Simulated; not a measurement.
# Cl2N2Ti2, r2SCAN with spin-orbit coupling: a self-consistent calculation at fixed positions

Program: an electronic-structure code (development build), plane waves with its own PAW datasets. The cell is a crystal's, with a point defect. It was generated, and needn't be a real material.

## Input

Lengths are in Å, energies in eV and positions fractional. Keys for the starting density, mixing and convergence are left out.

```yaml
crystal:
  lattice:
    - [4.018567, 0.006771, -0.001919]
    - [0.005603, 3.282252, -0.00958]
    - [-0.003804, -0.022945, 8.024619]
  atoms:
    - { symbol: Cl, position: [0.003858, 0.00245, 0.32109] }
    - { symbol: "N", position: [0.502884, 0.503631, 0.67373] }
    - { symbol: "N", position: [0.002362, 0.020891, 0.950491] }
    - { symbol: Cl, position: [0.514526, 0.496512, 0.043764] }
    - { symbol: Ti, position: [0.00478, 0.508414, 0.088546], spin: 1, spin_axis: [-0.00047, -0.00286, 1.0] }
    - { symbol: Ti, position: [0.52396, 0.004506, 0.901425], spin: -1, spin_axis: [-0.00047, -0.00286, 1.0] }
kpoints:
  mp_grid: { grid: [5, 6, 3], shift: [0.0, 0.0, 0.5] }
magnetization:
  noncollinear: true
  spin_orbit: true
scf:
  occupations: { method: gaussian, width: 0.2896 }
hamiltonian:
  pseudopotentials: { kind: paw_fr }
  xc: r2scan
basis:
  ecutwfc: 500
```

## Result

- Free energy: -7941.9345 eV per cell, -1323.6558 eV per atom (its zero depends on the PAW datasets)
- Energy extrapolated to zero smearing: -7941.8824 eV per cell
- Valence electrons: 48
- k-points at the start of the run: 90
- Spin: spinor wavefunctions
- Total spin moment of the cell: about (0.0, 0.0, 1.1) μB

Electrons near each atom are the smooth valence density's integral over a sphere (radii in Å: Cl 1.28, N 1.02, Ti 1.40). The spheres may overlap, only waves up to 11 Å⁻¹ are summed, and the values aren't ionic charges. The spin moments are the program's own, under a smooth weight round each atom that overlaps its neighbours', so an atom can show some of a neighbour's spin and they needn't add up to the total.

| Atom | Electrons | Spin moment (x, y, z), μB |
|---|---|---|
| Cl 1 | 6.24 | 0.00, 0.00, 0.00 |
| N 2 | 4.26 | 0.00, 0.00, 1.49 |
| N 3 | 5.05 | 0.00, 0.00, -0.01 |
| Cl 4 | 7.35 | 0.00, 0.00, -0.11 |
| Ti 5 | 12.20 | 0.00, 0.00, -0.04 |
| Ti 6 | 12.09 | 0.00, 0.00, -0.44 |

Long-wave Fourier components of the smooth valence density, as its integral over the cell times exp(-iG·r), in electrons:

| h k l | d, Å | Re | Im |
|---|---|---|---|
| 0 0 1 | 8.024 | 23.7 | -1.17 |
| 1 0 0 | 4.019 | 0.29 | 1.40 |
| 0 0 2 | 4.012 | 8.96 | 0.81 |
| 1 0 -1 | 3.595 | 0.79 | 15.1 |
| 1 0 1 | 3.592 | -0.95 | -12.8 |
| 0 1 0 | 3.282 | 0.21 | -0.37 |
| 0 1 -1 | 3.044 | -0.73 | -4.33 |
| 0 1 1 | 3.032 | -0.06 | 3.58 |
| 1 0 -2 | 2.841 | 1.34 | 4.70 |
| 1 0 2 | 2.838 | -0.44 | -3.70 |
| 0 0 3 | 2.675 | 7.24 | 0.49 |
| 0 1 -2 | 2.548 | -1.52 | -19.3 |
| 1 1 0 | 2.546 | -1.45 | 0.81 |
| 1 -1 0 | 2.538 | -1.53 | 0.66 |

This state isn't known to be the ground state.
